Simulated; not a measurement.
# W2Zr2Ag2, PBE: a self-consistent calculation at fixed positions

Program: an electronic-structure code (development build), plane waves with its own PAW datasets. The cell is a known structure type with other elements put in, then strained and with its atoms displaced. It was generated, and needn't be a real material.

## Input

Lengths are in Å, energies in eV and positions fractional. Keys for the starting density, mixing and convergence are left out.

```yaml
crystal:
  lattice:
    - [3.91837, -0.005824, -0.138561]
    - [-0.005824, 3.831425, 0.009451]
    - [-0.270447, 0.018447, 7.723176]
  atoms:
    - { symbol: W, position: [0.990561, 0.027044, 0.01734] }
    - { symbol: W, position: [0.454193, 0.519064, 0.991119] }
    - { symbol: Zr, position: [0.511629, 0.033794, 0.639649] }
    - { symbol: Zr, position: [0.01538, 0.45066, 0.349904] }
    - { symbol: Ag, position: [0.498193, 0.03167, 0.248843] }
    - { symbol: Ag, position: [0.985649, 0.532565, 0.737857] }
kpoints:
  mp_grid: { grid: [5, 5, 3], shift: [0.5, 0.0, 0.0] }
magnetization:
  spin_polarized: false
scf:
  occupations: { method: fermi_dirac }
  lower_state_search: "off"
hamiltonian:
  pseudopotentials: { kind: paw }
  xc: pbe
basis:
  ecutwfc: 420
```

## Result

- Free energy: -44315.2594 eV per cell, -7385.8766 eV per atom (its zero depends on the PAW datasets)
- Energy extrapolated to zero smearing: -44315.1353 eV per cell
- Valence electrons: 90
- k-points at the start of the run: 38
- Spin: not polarised

Electrons near each atom are the smooth valence density's integral over a sphere (radii in Å: W 1.40, Zr 1.40, Ag 1.40). The spheres may overlap, only waves up to 11 Å⁻¹ are summed, and the values aren't ionic charges.

| Atom | Electrons |
|---|---|
| W 1 | 12.50 |
| W 2 | 12.48 |
| Zr 3 | 9.89 |
| Zr 4 | 9.95 |
| Ag 5 | 18.58 |
| Ag 6 | 18.45 |

Long-wave Fourier components of the smooth valence density, as its integral over the cell times exp(-iG·r), in electrons:

| h k l | d, Å | Re | Im |
|---|---|---|---|
| 0 0 1 | 7.709 | 10.8 | -1.15 |
| 1 0 0 | 3.911 | 0.34 | -1.15 |
| 0 0 2 | 3.854 | -14.5 | -3.66 |
| 0 1 0 | 3.831 | 0.12 | -4.29 |
| 1 0 -1 | 3.591 | 1.71 | -17.6 |
| 0 1 1 | 3.437 | -5.74 | -16.5 |
| 0 1 -1 | 3.425 | 6.91 | 19.4 |
| 1 0 1 | 3.393 | -2.59 | 13.3 |
| 1 0 -2 | 2.847 | -1.73 | -9.05 |
| 1 -1 0 | 2.741 | -20.2 | -0.45 |
| 1 1 0 | 2.733 | -20.3 | 4.25 |
| 0 1 2 | 2.724 | 0.76 | -9.73 |
| 0 1 -2 | 2.711 | -0.14 | 10.4 |
| 1 0 2 | 2.654 | 0.92 | 3.73 |

This state isn't known to be the ground state.
